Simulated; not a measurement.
# S2P2Er2, LDA with on-site exact exchange: a self-consistent calculation at fixed positions

Program: an electronic-structure code (development build), plane waves with its own PAW datasets. The cell is a known structure type with other elements put in, at an estimated volume. It was generated, and needn't be a real material.

## Input

Lengths are in Å, energies in eV and positions fractional. Keys for the starting density, mixing and convergence are left out.

```yaml
crystal:
  lattice:
    - [3.96736572, 0.0, 0.0]
    - [0.0, 3.96736572, 0.0]
    - [0.0, 0.0, 7.12068363]
  atoms:
    - { symbol: S, position: [0.25, 0.25, 0.6461], spin: 0.0 }
    - { symbol: S, position: [0.75, 0.75, 0.3539], spin: 0.0 }
    - { symbol: P, position: [0.75, 0.25, 0.0], spin: 0.0 }
    - { symbol: P, position: [0.25, 0.75, 0.0], spin: 0.0 }
    - { symbol: Er, position: [0.25, 0.25, 0.22887], spin: 3.0 }
    - { symbol: Er, position: [0.75, 0.75, 0.77113], spin: 3.0 }
kpoints:
  mp_grid: { grid: [5, 5, 3], shift: [0.0, 0.0, 0.5] }
magnetization:
  spin_polarized: true
scf:
  occupations: { method: fermi_dirac }
hamiltonian:
  pseudopotentials: { kind: paw }
  xc: lda
  hubbard:
    projectors: all-electron-ortho-atomic
    sites: [{ species: Er, l: f, exx: { coeff: 0.26 } }]
basis:
  ecutwfc: 420
```

## Result

- Free energy: -26885.6479 eV per cell, -4480.9413 eV per atom (its zero depends on the PAW datasets)
- Energy extrapolated to zero smearing: -26885.6018 eV per cell
- Valence electrons: 66
- k-points at the start of the run: 38 (the crystal's symmetry wasn't imposed)
- Spin: collinear
- Total spin moment of the cell: about 6.1 μB

Electrons near each atom are the smooth valence density's integral over a sphere (radii in Å: S 1.32, P 1.39, Er 1.40). The spheres may overlap, only waves up to 11 Å⁻¹ are summed, and the values aren't ionic charges. The spin moments are the program's own, from other spheres that don't overlap.

| Atom | Electrons | Spin moment, μB |
|---|---|---|
| S 1 | 5.20 | -0.01 |
| S 2 | 5.20 | -0.01 |
| P 3 | 4.74 | 0.00 |
| P 4 | 4.74 | 0.00 |
| Er 5 | 20.11 | 3.01 |
| Er 6 | 20.11 | 3.01 |

Long-wave Fourier components of the smooth valence density, as its integral over the cell times exp(-iG·r), in electrons:

| h k l | d, Å | Re | Im |
|---|---|---|---|
| 0 0 1 | 7.121 | 7.31 | 0.00 |
| 0 0 2 | 3.560 | -27.6 | 0.00 |
| 0 1 1 | 3.466 | -25.9 | 0.00 |
| 0 1 -1 | 3.466 | 25.9 | 0.00 |
| 1 0 1 | 3.466 | -25.9 | 0.00 |
| 1 0 -1 | 3.466 | 25.9 | 0.00 |
| 1 1 0 | 2.805 | -28.9 | 0.00 |
| 1 -1 0 | 2.805 | 28.9 | 0.00 |
| 0 1 2 | 2.650 | -11.0 | 0.00 |
| 0 1 -2 | 2.650 | 11.0 | 0.00 |
| 1 0 2 | 2.650 | -11.0 | 0.00 |
| 1 0 -2 | 2.650 | 10.9 | 0.00 |
| 1 1 1 | 2.610 | 1.44 | 0.00 |
| 1 1 -1 | 2.610 | 1.44 | 0.00 |

This state isn't known to be the ground state. An open f shell has many self-consistent states, and a run often ends in a higher one.
